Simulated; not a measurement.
# SnBi2BrH4, r2SCAN0: a self-consistent calculation at fixed positions

Program: an electronic-structure code (development build), plane waves with its own PAW datasets. The cell is a known structure type with other elements put in, then strained and with its atoms displaced. It was generated, and needn't be a real material.

## Input

Lengths are in Å, energies in eV and positions fractional. Keys for the starting density, mixing and convergence are left out.

```yaml
crystal:
  lattice:
    - [3.8699, -0.010839, -0.011928]
    - [-0.010839, 3.909159, -0.051462]
    - [-0.028289, -0.122049, 9.242262]
  atoms:
    - { symbol: Sn, position: [0.943239, 0.930891, 0.982216] }
    - { symbol: Bi, position: [0.486618, 0.464829, 0.752016] }
    - { symbol: Bi, position: [0.499686, 0.492969, 0.302095] }
    - { symbol: Br, position: [0.004692, 0.989987, 0.540416] }
    - { symbol: H, position: [0.505178, 0.938538, 0.855908] }
    - { symbol: H, position: [0.963812, 0.540087, 0.839398] }
    - { symbol: H, position: [0.456694, 0.983533, 0.13076] }
    - { symbol: H, position: [0.957172, 0.512639, 0.170063] }
kpoints:
  mp_grid: { grid: [3, 3, 1], shift: [0, 0, 0] }
magnetization:
  spin_polarized: false
scf:
  occupations: { method: fermi_dirac }
hamiltonian:
  pseudopotentials: { kind: paw }
  xc: r2scan0
basis:
  ecutwfc: 500
```

## Result

The hybrid ran on the mesh above. Its free energy and density were then corrected to a 5×5×2 mesh, by adding the change that an r2SCAN run showed between the two meshes.

- Free energy: -33707.1568 eV per cell, -4213.3946 eV per atom (its zero depends on the PAW datasets)
- Valence electrons: 55
- k-points at the start of the run: 5
- Spin: not polarised

Electrons near each atom are the smooth valence density's integral over a sphere (radii in Å: Sn 1.40, Bi 1.40, Br 1.40, H 0.66). The spheres may overlap, only waves up to 11 Å⁻¹ are summed, and the values aren't ionic charges.

| Atom | Electrons |
|---|---|
| Sn 1 | 12.10 |
| Bi 2 | 12.75 |
| Bi 3 | 12.58 |
| Br 4 | 6.07 |
| H 5 | 0.65 |
| H 6 | 0.67 |
| H 7 | 0.55 |
| H 8 | 0.58 |

Long-wave Fourier components of the smooth valence density, as its integral over the cell times exp(-iG·r), in electrons:

| h k l | d, Å | Re | Im |
|---|---|---|---|
| 0 0 1 | 9.240 | 4.67 | 3.81 |
| 0 0 2 | 4.620 | -6.03 | 6.96 |
| 0 1 0 | 3.908 | -6.51 | 2.41 |
| 1 0 0 | 3.870 | -6.47 | 2.62 |
| 0 1 -1 | 3.634 | 6.89 | 2.52 |
| 1 0 -1 | 3.577 | 7.25 | 1.98 |
| 0 1 1 | 3.566 | 8.54 | 5.64 |
| 1 0 1 | 3.562 | 7.80 | 4.73 |
| 0 0 3 | 3.080 | 9.39 | 1.30 |
| 0 1 -2 | 3.023 | 24.9 | 10.1 |
| 1 0 -2 | 2.976 | 24.1 | 7.76 |
| 1 0 2 | 2.958 | 22.3 | -1.44 |
| 0 1 2 | 2.946 | 22.9 | 0.50 |
| 1 -1 0 | 2.758 | 21.8 | -2.46 |

This state isn't known to be the ground state.
